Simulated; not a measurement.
# Ga11Ru11, r2SCAN: a self-consistent calculation at fixed positions

Program: an electronic-structure code (development build), plane waves with its own PAW datasets. The cell is a slab in vacuum. It was generated, and needn't be a real material.

## Input

Lengths are in Å, energies in eV and positions fractional. Keys for the starting density, mixing and convergence are left out.

```yaml
crystal:
  lattice:
    - [2.960815, 0.0, 0.0]
    - [0.038183, 3.014858, 0.0]
    - [0.0, 0.0, 48.23207984]
  atoms:
    - { symbol: Ga, position: [0.009733, 0.979361, 0.20379603] }
    - { symbol: Ga, position: [0.008963, 0.999755, 0.26795149] }
    - { symbol: Ga, position: [0.007026, 0.995199, 0.32859128] }
    - { symbol: Ga, position: [0.001638, 0.957596, 0.39041733] }
    - { symbol: Ga, position: [0.017903, 0.962862, 0.45356831] }
    - { symbol: Ga, position: [0.015213, 0.943863, 0.51506377] }
    - { symbol: Ga, position: [0.982733, 0.931412, 0.57698791] }
    - { symbol: Ga, position: [0.040549, 0.961771, 0.63946416] }
    - { symbol: Ga, position: [0.045112, 0.924624, 0.70050135] }
    - { symbol: Ga, position: [0.97365, 0.915594, 0.76227075] }
    - { symbol: Ga, position: [0.004491, 0.928024, 0.82376875] }
    - { symbol: Ru, position: [0.507857, 0.493107, 0.17623126] }
    - { symbol: Ru, position: [0.469894, 0.518762, 0.23528654] }
    - { symbol: Ru, position: [0.502975, 0.486629, 0.29925261] }
    - { symbol: Ru, position: [0.515406, 0.509674, 0.35975458] }
    - { symbol: Ru, position: [0.528569, 0.471833, 0.42298673] }
    - { symbol: Ru, position: [0.514057, 0.428902, 0.48274126] }
    - { symbol: Ru, position: [0.536503, 0.423825, 0.54546526] }
    - { symbol: Ru, position: [0.552556, 0.433334, 0.6064255] }
    - { symbol: Ru, position: [0.530672, 0.47623, 0.66946149] }
    - { symbol: Ru, position: [0.52979, 0.415202, 0.7298899] }
    - { symbol: Ru, position: [0.520046, 0.441631, 0.7941705] }
kpoints:
  mp_grid: { grid: [6, 6, 1], shift: [0.0, 0.0, 0.0] }
magnetization:
  spin_polarized: false
scf:
  occupations: { method: fermi_dirac, width: 0.0593 }
  lower_state_search: "off"
hamiltonian:
  pseudopotentials: { kind: paw }
  xc: r2scan
efield:
  axis: 3
  dipole_correction: true
  amplitude: -0.013
basis:
  ecutwfc: 500
```

## Result

- Free energy: -106494.1756 eV per cell, -4840.6443 eV per atom (its zero depends on the PAW datasets)
- Energy extrapolated to zero smearing: -106494.0580 eV per cell
- Valence electrons: 319
- k-points at the start of the run: 20
- Spin: not polarised

Electrons near each atom are the smooth valence density's integral over a sphere (radii in Å: Ga 1.40, Ru 1.40). The spheres may overlap, only waves up to 11 Å⁻¹ are summed, and the values aren't ionic charges.

| Atom | Electrons |
|---|---|
| Ga 1 | 12.72 |
| Ga 2 | 12.49 |
| Ga 3 | 12.63 |
| Ga 4 | 12.54 |
| Ga 5 | 12.69 |
| Ga 6 | 12.54 |
| Ga 7 | 12.67 |
| Ga 8 | 12.53 |
| Ga 9 | 12.66 |
| Ga 10 | 12.50 |
| Ga 11 | 12.16 |
| Ru 12 | 15.14 |
| Ru 13 | 15.37 |
| Ru 14 | 15.53 |
| Ru 15 | 15.49 |
| Ru 16 | 15.45 |
| Ru 17 | 15.50 |
| Ru 18 | 15.46 |
| Ru 19 | 15.44 |
| Ru 20 | 15.51 |
| Ru 21 | 15.47 |
| Ru 22 | 15.46 |

Long-wave Fourier components of the smooth valence density, as the integral over the cell of the density times exp(-iG·r), in electrons:

| h k l | d, Å | Re | Im |
|---|---|---|---|
| 0 0 1 | 48.232 | -126 | -1.90 |
| 0 0 2 | 24.116 | -67.4 | -2.03 |
| 0 0 3 | 16.077 | -6.71 | -0.10 |
| 0 0 4 | 12.058 | 28.3 | 2.37 |
| 0 0 5 | 9.646 | 27.8 | 2.03 |
| 0 0 6 | 8.039 | 9.09 | -0.46 |
| 0 0 7 | 6.890 | -14.1 | -3.55 |
| 0 0 8 | 6.029 | -24.0 | 1.40 |
| 0 0 9 | 5.359 | -4.36 | -1.33 |
| 0 0 10 | 4.823 | 11.6 | 1.88 |
| 0 0 11 | 4.385 | 15.8 | 0.48 |
| 0 0 12 | 4.019 | 2.72 | 0.88 |
| 0 0 13 | 3.710 | -7.56 | 0.11 |
| 0 0 14 | 3.445 | -11.9 | -5.69 |

This state isn't known to be the ground state.
